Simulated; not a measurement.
# Cs2Zr2Cu2S5, a composed functional: a self-consistent calculation at fixed positions

Program: an electronic-structure code (development build), plane waves with its own PAW datasets. The cell is a crystal's, with a point defect. It was generated, and needn't be a real material.

## Input

Lengths are in Å, energies in eV and positions fractional. Keys for the starting density, mixing and convergence are left out.

```yaml
crystal:
  lattice:
    - [3.844266, 0.014511, -0.045398]
    - [1.892686, -7.986372, 0.290776]
    - [0.118817, 0.404286, -9.918507]
  atoms:
    - { symbol: Cs, position: [0.613885, 0.544074, 0.748391] }
    - { symbol: Cs, position: [0.247298, 0.48431, 0.238529] }
    - { symbol: Zr, position: [0.032647, 0.038176, 0.01171] }
    - { symbol: Zr, position: [0.991263, 0.97665, 0.512552] }
    - { symbol: Cu, position: [0.424466, 0.086165, 0.770285] }
    - { symbol: Cu, position: [0.512226, 0.918616, 0.243441] }
    - { symbol: S, position: [0.400281, 0.269509, 0.968172] }
    - { symbol: S, position: [0.607949, 0.751154, 0.466384] }
    - { symbol: S, position: [0.45414, 0.206422, 0.537151] }
    - { symbol: S, position: [0.116878, 0.876127, 0.735079] }
    - { symbol: S, position: [0.960939, 0.107798, 0.247944] }
kpoints:
  mp_grid: { grid: [5, 3, 2], shift: [0.5, 0.0, 0.0] }
magnetization:
  spin_polarized: false
scf:
  occupations: { method: fermi_dirac }
  lower_state_search: "off"
hamiltonian:
  pseudopotentials: { kind: paw }
  xc: { exchange: r2scan, correlation: pbe }
basis:
  ecutwfc: 500
```

## Result

- Free energy: -37562.4313 eV per cell, -3414.7665 eV per atom (its zero depends on the PAW datasets)
- Energy extrapolated to zero smearing: -37562.3918 eV per cell
- Valence electrons: 110
- k-points at the start of the run: 16
- Spin: not polarised

Electrons near each atom are the smooth valence density's integral over a sphere (radii in Å: Cs 1.40, Zr 1.40, Cu 1.40, S 1.32). The spheres may overlap, only waves up to 11 Å⁻¹ are summed, and the values aren't ionic charges.

| Atom | Electrons |
|---|---|
| Cs 1 | 6.72 |
| Cs 2 | 6.72 |
| Zr 3 | 9.78 |
| Zr 4 | 9.85 |
| Cu 5 | 18.47 |
| Cu 6 | 18.32 |
| S 7 | 5.38 |
| S 8 | 5.37 |
| S 9 | 5.38 |
| S 10 | 5.48 |
| S 11 | 5.50 |

Long-wave Fourier components of the smooth valence density, as its integral over the cell times exp(-iG·r), in electrons:

| h k l | d, Å | Re | Im |
|---|---|---|---|
| 0 0 1 | 9.893 | -2.26 | 1.12 |
| 0 1 0 | 7.974 | 46.4 | -4.86 |
| 0 1 -1 | 6.465 | -11.7 | -9.87 |
| 0 1 1 | 5.980 | 11.4 | -10.2 |
| 0 0 2 | 4.947 | -24.1 | -0.25 |
| 0 1 -2 | 4.362 | -9.34 | -4.58 |
| 0 1 2 | 4.061 | -7.33 | -5.62 |
| 0 2 0 | 3.987 | 28.2 | -4.12 |
| 0 2 -1 | 3.805 | -19.0 | -1.48 |
| 1 0 0 | 3.742 | -22.1 | -10.9 |
| 1 1 0 | 3.731 | -14.1 | -4.59 |
| 0 2 1 | 3.600 | 27.0 | -6.72 |
| 1 0 1 | 3.549 | 5.90 | -8.58 |
| 1 1 1 | 3.496 | -5.38 | -0.14 |

This state isn't known to be the ground state.
